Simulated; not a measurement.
# O2LiCr, BLYP +U: a self-consistent calculation at fixed positions

Program: an electronic-structure code (development build), plane waves with its own PAW datasets. The cell is strained, with displaced atoms. It was generated, and needn't be a real material.

## Input

Lengths are in Å, energies in eV and positions fractional. Keys for the starting density, mixing and convergence are left out.

```yaml
crystal:
  lattice:
    - [2.805585, 0.104522, -0.016644]
    - [-1.312274, 2.503203, 0.054577]
    - [-0.087944, -1.615076, 4.678114]
  atoms:
    - { symbol: O, position: [0.253399, 0.523501, 0.702541] }
    - { symbol: O, position: [0.775699, 0.527842, 0.285145] }
    - { symbol: Li, position: [0.998078, 0.972397, 0.986591] }
    - { symbol: Cr, position: [0.494947, 0.9929, 0.498944] }
kpoints:
  mp_grid: { grid: [7, 7, 4], shift: [0.5, 0.5, 0.5] }
magnetization:
  spin_polarized: true
scf:
  occupations: { method: fermi_dirac }
hamiltonian:
  pseudopotentials: { kind: paw }
  xc: blyp
  hubbard:
    projectors: all-electron-ortho-atomic
    sites: [{ species: Cr, l: d, u_eff: 1.21 }]
basis:
  ecutwfc: 420
```

## Result

- Free energy: -4730.5986 eV per cell, -1182.6497 eV per atom (its zero depends on the PAW datasets)
- Energy extrapolated to zero smearing: -4730.5986 eV per cell
- Valence electrons: 29
- k-points at the start of the run: 98
- Spin: collinear
- Total spin moment of the cell: about 3.0 μB

Electrons near each atom are the smooth valence density's integral over a sphere (radii in Å: O 0.95, Li 1.40, Cr 1.40). The spheres may overlap, only waves up to 11 Å⁻¹ are summed, and the values aren't ionic charges. The spin moments are the program's own, from other spheres that don't overlap.

| Atom | Electrons | Spin moment, μB |
|---|---|---|
| O 1 | 5.88 | 0.06 |
| O 2 | 5.83 | 0.05 |
| Li 3 | 3.30 | 0.00 |
| Cr 4 | 14.79 | 2.20 |

Eigenvalues of the Hubbard occupation matrices (spin up; spin down):

- Cr 4 3d: 0.34 0.34 0.98 0.99 0.99; 0.11 0.11 0.12 0.25 0.27

Long-wave Fourier components of the smooth valence density, as the integral over the cell of the density times exp(-iG·r), in electrons:

| h k l | d, Å | Re | Im |
|---|---|---|---|
| 0 0 1 | 4.706 | -12.0 | 0.00 |
| 1 0 0 | 2.496 | -5.97 | -0.29 |
| 0 1 -1 | 2.492 | -4.62 | -0.52 |
| 0 1 0 | 2.427 | 2.04 | 1.92 |
| 1 0 -1 | 2.380 | 2.17 | 1.06 |
| 1 -1 0 | 2.360 | -6.63 | -0.20 |
| 0 0 2 | 2.353 | 2.97 | -0.12 |
| 1 -1 1 | 2.237 | 2.38 | -0.91 |
| 1 0 1 | 2.064 | 14.5 | 0.09 |
| 0 1 -2 | 2.031 | 13.6 | -1.09 |
| 1 -1 -1 | 2.002 | 14.1 | -0.30 |
| 0 1 1 | 1.929 | -3.46 | -0.16 |
| 1 0 -2 | 1.880 | -2.40 | -0.74 |
| 1 -1 2 | 1.795 | -1.65 | 0.42 |

This state isn't known to be the ground state.
